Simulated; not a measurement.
# Ca2Ni2Ga4, r2SCAN: a self-consistent calculation at fixed positions

Program: an electronic-structure code (development build), plane waves with its own PAW datasets. The cell is strained, with displaced atoms. It was generated, and needn't be a real material.

## Input

Lengths are in Å, energies in eV and positions fractional. Keys for the starting density, mixing and convergence are left out.

```yaml
crystal:
  lattice:
    - [4.096868, -0.041118, -0.03197]
    - [2.100943, -5.211003, -0.086982]
    - [0.054829, -0.095347, -6.81541]
  atoms:
    - { symbol: Ca, position: [0.42816, 0.129675, 0.284665] }
    - { symbol: Ca, position: [0.448347, 0.947897, 0.733485] }
    - { symbol: Ni, position: [0.273627, 0.445045, 0.763938] }
    - { symbol: Ni, position: [0.767768, 0.523874, 0.303667] }
    - { symbol: Ga, position: [0.145547, 0.652862, 0.46789] }
    - { symbol: Ga, position: [0.835489, 0.303914, 0.887464] }
    - { symbol: Ga, position: [0.909393, 0.343514, 0.547142] }
    - { symbol: Ga, position: [0.163889, 0.641524, 0.053833] }
kpoints:
  mp_grid: { grid: [5, 4, 3], shift: [0.5, 0.5, 0.5] }
magnetization:
  spin_polarized: false
scf:
  occupations: { method: fermi_dirac }
  lower_state_search: "off"
hamiltonian:
  pseudopotentials: { kind: paw }
  xc: r2scan
basis:
  ecutwfc: 500
```

## Result

- Free energy: -30495.4449 eV per cell, -3811.9306 eV per atom (its zero depends on the PAW datasets)
- Energy extrapolated to zero smearing: -30495.3895 eV per cell
- Valence electrons: 108
- k-points at the start of the run: 30
- Spin: not polarised

Electrons near each atom are the smooth valence density's integral over a sphere (radii in Å: Ca 1.40, Ni 1.38, Ga 1.40). The spheres may overlap, only waves up to 11 Å⁻¹ are summed, and the values aren't ionic charges.

| Atom | Electrons |
|---|---|
| Ca 1 | 8.50 |
| Ca 2 | 8.59 |
| Ni 3 | 18.16 |
| Ni 4 | 18.27 |
| Ga 5 | 12.40 |
| Ga 6 | 12.28 |
| Ga 7 | 13.20 |
| Ga 8 | 12.04 |

Long-wave Fourier components of the smooth valence density, as its integral over the cell times exp(-iG·r), in electrons:

| h k l | d, Å | Re | Im |
|---|---|---|---|
| 0 0 1 | 6.813 | -9.69 | 5.97 |
| 0 1 0 | 5.188 | -42.3 | -8.35 |
| 0 1 1 | 4.183 | 18.3 | 1.07 |
| 0 1 -1 | 4.074 | -8.91 | -1.57 |
| 1 1 0 | 3.836 | -5.43 | -0.22 |
| 1 0 0 | 3.784 | 12.6 | -7.55 |
| 0 0 2 | 3.406 | -11.1 | 14.9 |
| 1 1 1 | 3.378 | -1.02 | 12.7 |
| 1 0 1 | 3.314 | 11.7 | -5.50 |
| 1 1 -1 | 3.308 | 16.7 | 5.17 |
| 1 0 -1 | 3.302 | -19.9 | -2.85 |
| 0 1 2 | 2.884 | 7.98 | 0.72 |
| 0 1 -2 | 2.812 | -6.28 | 17.9 |
| 1 2 0 | 2.669 | -23.9 | -2.18 |

This state isn't known to be the ground state.
